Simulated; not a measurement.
# In3Dy, PBE: a self-consistent calculation at fixed positions

Program: an electronic-structure code (development build), plane waves with its own PAW datasets. The cell is a known structure type with other elements put in, then strained and with its atoms displaced. It was generated, and needn't be a real material.

## Input

Lengths are in Å, energies in eV and positions fractional. Keys for the starting density, mixing and convergence are left out.

```yaml
crystal:
  lattice:
    - [4.553663, 0.008577, -0.002165]
    - [0.008577, 4.520448, -0.013134]
    - [-0.002165, -0.013134, 4.537626]
  atoms:
    - { symbol: In, position: [0.002154, 0.483467, 0.508654] }
    - { symbol: In, position: [0.495293, 0.999498, 0.505187] }
    - { symbol: In, position: [0.497296, 0.514678, 0.007129] }
    - { symbol: Dy, position: [0.00808, 0.989754, 0.006016] }
kpoints:
  mp_grid: { grid: [4, 4, 4], shift: [0.5, 0.5, 0.0] }
magnetization:
  spin_polarized: false
scf:
  occupations: { method: fermi_dirac }
  lower_state_search: "off"
hamiltonian:
  pseudopotentials: { kind: paw }
  xc: pbe
basis:
  ecutwfc: 420
```

## Result

- Free energy: -27396.9678 eV per cell, -6849.2420 eV per atom (its zero depends on the PAW datasets)
- Energy extrapolated to zero smearing: -27396.5857 eV per cell
- Valence electrons: 59
- k-points at the start of the run: 32
- Spin: not polarised

Electrons near each atom are the smooth valence density's integral over a sphere (radii in Å: In 1.40, Dy 1.40). The spheres may overlap, only waves up to 11 Å⁻¹ are summed, and the values aren't ionic charges.

| Atom | Electrons |
|---|---|
| In 1 | 11.52 |
| In 2 | 11.52 |
| In 3 | 11.53 |
| Dy 4 | 17.99 |

Long-wave Fourier components of the smooth valence density, as its integral over the cell times exp(-iG·r), in electrons:

| h k l | d, Å | Re | Im |
|---|---|---|---|
| 1 0 0 | 4.554 | 5.95 | -1.42 |
| 0 0 1 | 4.538 | 5.98 | -0.18 |
| 0 1 0 | 4.520 | 6.01 | 0.94 |
| 1 0 -1 | 3.216 | 5.22 | -0.50 |
| 1 1 0 | 3.214 | 5.22 | -1.42 |
| 1 0 1 | 3.213 | 5.18 | -0.43 |
| 0 1 -1 | 3.212 | 5.05 | 2.71 |
| 1 -1 0 | 3.202 | 5.11 | 0.07 |
| 0 1 1 | 3.193 | 5.25 | 2.08 |
| 1 1 -1 | 2.629 | 31.2 | 1.77 |
| 1 -1 1 | 2.620 | 30.9 | -2.47 |
| 1 1 1 | 2.617 | 31.1 | -0.83 |
| 1 -1 -1 | 2.612 | 30.9 | 0.11 |
| 2 0 0 | 2.277 | 26.8 | -0.65 |

This state isn't known to be the ground state.
